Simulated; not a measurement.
# Se2Na4, r2SCAN: a self-consistent calculation at fixed positions

Program: an electronic-structure code (development build), plane waves with its own PAW datasets. The cell is a known structure type with other elements put in, at an estimated volume, with no exact symmetry. It was generated, and needn't be a real material. It carries a charge of +2 e.

## Input

Lengths are in Å, energies in eV and positions fractional. Keys for the starting density, mixing and convergence are left out.

```yaml
crystal:
  lattice:
    - [-3.5380684, 0.03550056, 3.42197603]
    - [3.46566059, 0.00385124, 3.34956821]
    - [-0.03164932, 6.89903181, 0.03935179]
  atoms:
    - { symbol: Se, position: [0.96454, 0.933138, 0.96206] }
    - { symbol: Se, position: [0.530191, 0.479296, 0.45814] }
    - { symbol: Na, position: [0.911781, 0.470687, 0.190793] }
    - { symbol: Na, position: [0.474186, 0.914404, 0.727187] }
    - { symbol: Na, position: [0.060604, 0.569839, 0.793431] }
    - { symbol: Na, position: [0.502733, 0.974705, 0.268327] }
kpoints:
  mp_grid: { grid: [4, 4, 3], shift: [0.0, 0.0, 0.0] }
magnetization:
  spin_polarized: false
scf:
  occupations: { method: tetrahedron }
  lower_state_search: "off"
hamiltonian:
  pseudopotentials: { kind: paw }
  xc: r2scan
total_charge: 2
basis:
  ecutwfc: 500
```

## Result

- Free energy: -16919.7511 eV per cell, -2819.9585 eV per atom (its zero depends on the PAW datasets)
- Valence electrons: 66
- k-points at the start of the run: 26
- Spin: not polarised

Electrons near each atom are the smooth valence density's integral over a sphere (radii in Å: Se 1.40, Na 1.40). The spheres may overlap, only waves up to 11 Å⁻¹ are summed, and the values aren't ionic charges.

| Atom | Electrons |
|---|---|
| Se 1 | 14.86 |
| Se 2 | 14.71 |
| Na 3 | 8.29 |
| Na 4 | 8.19 |
| Na 5 | 8.51 |
| Na 6 | 8.22 |

Long-wave Fourier components of the smooth valence density, as the integral over the cell of the density times exp(-iG·r), in electrons:

| h k l | d, Å | Re | Im |
|---|---|---|---|
| 0 0 1 | 6.899 | 3.20 | -0.13 |
| 1 0 0 | 4.919 | -1.68 | 5.77 |
| 0 1 0 | 4.817 | -1.29 | 10.8 |
| 1 0 1 | 4.033 | 37.7 | 8.34 |
| 1 0 -1 | 3.978 | 22.5 | -5.80 |
| 0 1 1 | 3.953 | 8.74 | 11.7 |
| 0 1 -1 | 3.946 | 25.6 | 0.93 |
| 1 -1 0 | 3.501 | -4.08 | -5.24 |
| 0 0 2 | 3.449 | -3.93 | 9.88 |
| 1 1 0 | 3.385 | -1.06 | 1.24 |
| 1 -1 1 | 3.133 | -5.65 | -0.70 |
| 1 -1 -1 | 3.111 | 1.56 | 0.03 |
| 1 1 1 | 3.053 | -10.9 | 8.46 |
| 1 1 -1 | 3.025 | 3.72 | 6.46 |

This state isn't known to be the ground state.
